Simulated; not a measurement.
# Eu2Os3B5, PBE: a self-consistent calculation at fixed positions

Program: an electronic-structure code (development build), plane waves with its own PAW datasets. The cell is strained, with displaced atoms. It was generated, and needn't be a real material.

## Input

Lengths are in Å, energies in eV and positions fractional. Keys for the starting density, mixing and convergence are left out.

```yaml
crystal:
  lattice:
    - [0.081758, 4.105931, -0.040441]
    - [0.67606, -2.092745, 5.154699]
    - [6.539004, -1.919815, 0.113777]
  atoms:
    - { symbol: Eu, position: [0.013706, 0.434302, 0.21495] }
    - { symbol: Eu, position: [0.397112, 0.558342, 0.786308] }
    - { symbol: Os, position: [0.868237, 0.870111, 0.421385] }
    - { symbol: Os, position: [0.621302, 0.145569, 0.602166] }
    - { symbol: B, position: [0.446492, 0.056146, 0.86932] }
    - { symbol: B, position: [0.561299, 0.932111, 0.122948] }
    - { symbol: Os, position: [0.993786, 0.994199, 0.011716] }
    - { symbol: B, position: [0.709129, 0.5063, 0.50413] }
    - { symbol: B, position: [0.343096, 0.968964, 0.305633] }
    - { symbol: B, position: [0.088223, 0.017467, 0.690109] }
kpoints:
  mp_grid: { grid: [5, 4, 3], shift: [0.0, 0.5, 0.5] }
magnetization:
  spin_polarized: false
scf:
  occupations: { method: fermi_dirac }
  lower_state_search: "off"
hamiltonian:
  pseudopotentials: { kind: paw }
  xc: pbe
basis:
  ecutwfc: 420
```

## Result

- Free energy: -52456.1823 eV per cell, -5245.6182 eV per atom (its zero depends on the PAW datasets)
- Energy extrapolated to zero smearing: -52455.3738 eV per cell
- Valence electrons: 97
- k-points at the start of the run: 30
- Spin: not polarised

Electrons near each atom are the smooth valence density's integral over a sphere (radii in Å: Eu 1.40, Os 1.40, B 1.15). The spheres may overlap, only waves up to 11 Å⁻¹ are summed, and the values aren't ionic charges.

| Atom | Electrons |
|---|---|
| Eu 1 | 14.82 |
| Eu 2 | 14.82 |
| Os 3 | 15.53 |
| Os 4 | 15.44 |
| B 5 | 3.55 |
| B 6 | 3.46 |
| Os 7 | 15.29 |
| B 8 | 3.52 |
| B 9 | 3.16 |
| B 10 | 3.43 |

Long-wave Fourier components of the smooth valence density, as its integral over the cell times exp(-iG·r), in electrons:

| h k l | d, Å | Re | Im |
|---|---|---|---|
| 0 0 1 | 6.499 | -3.98 | 0.85 |
| 0 1 0 | 5.123 | 11.3 | -0.50 |
| 0 1 1 | 4.361 | -0.44 | -0.28 |
| 0 1 -1 | 3.754 | -4.76 | 0.72 |
| 1 0 0 | 3.728 | 9.43 | 7.68 |
| 1 -1 -1 | 3.697 | 8.28 | 1.58 |
| 1 -1 0 | 3.663 | 5.36 | 9.79 |
| 1 0 -1 | 3.541 | 3.52 | 11.1 |
| 0 0 2 | 3.250 | -1.51 | -2.73 |
| 1 0 1 | 2.995 | 12.2 | -35.4 |
| 0 1 2 | 2.956 | 11.6 | 0.74 |
| 1 -1 -2 | 2.897 | 15.3 | -29.9 |
| 1 -1 1 | 2.848 | 3.90 | 10.3 |
| 1 0 -2 | 2.723 | 3.79 | 12.0 |

This state isn't known to be the ground state.
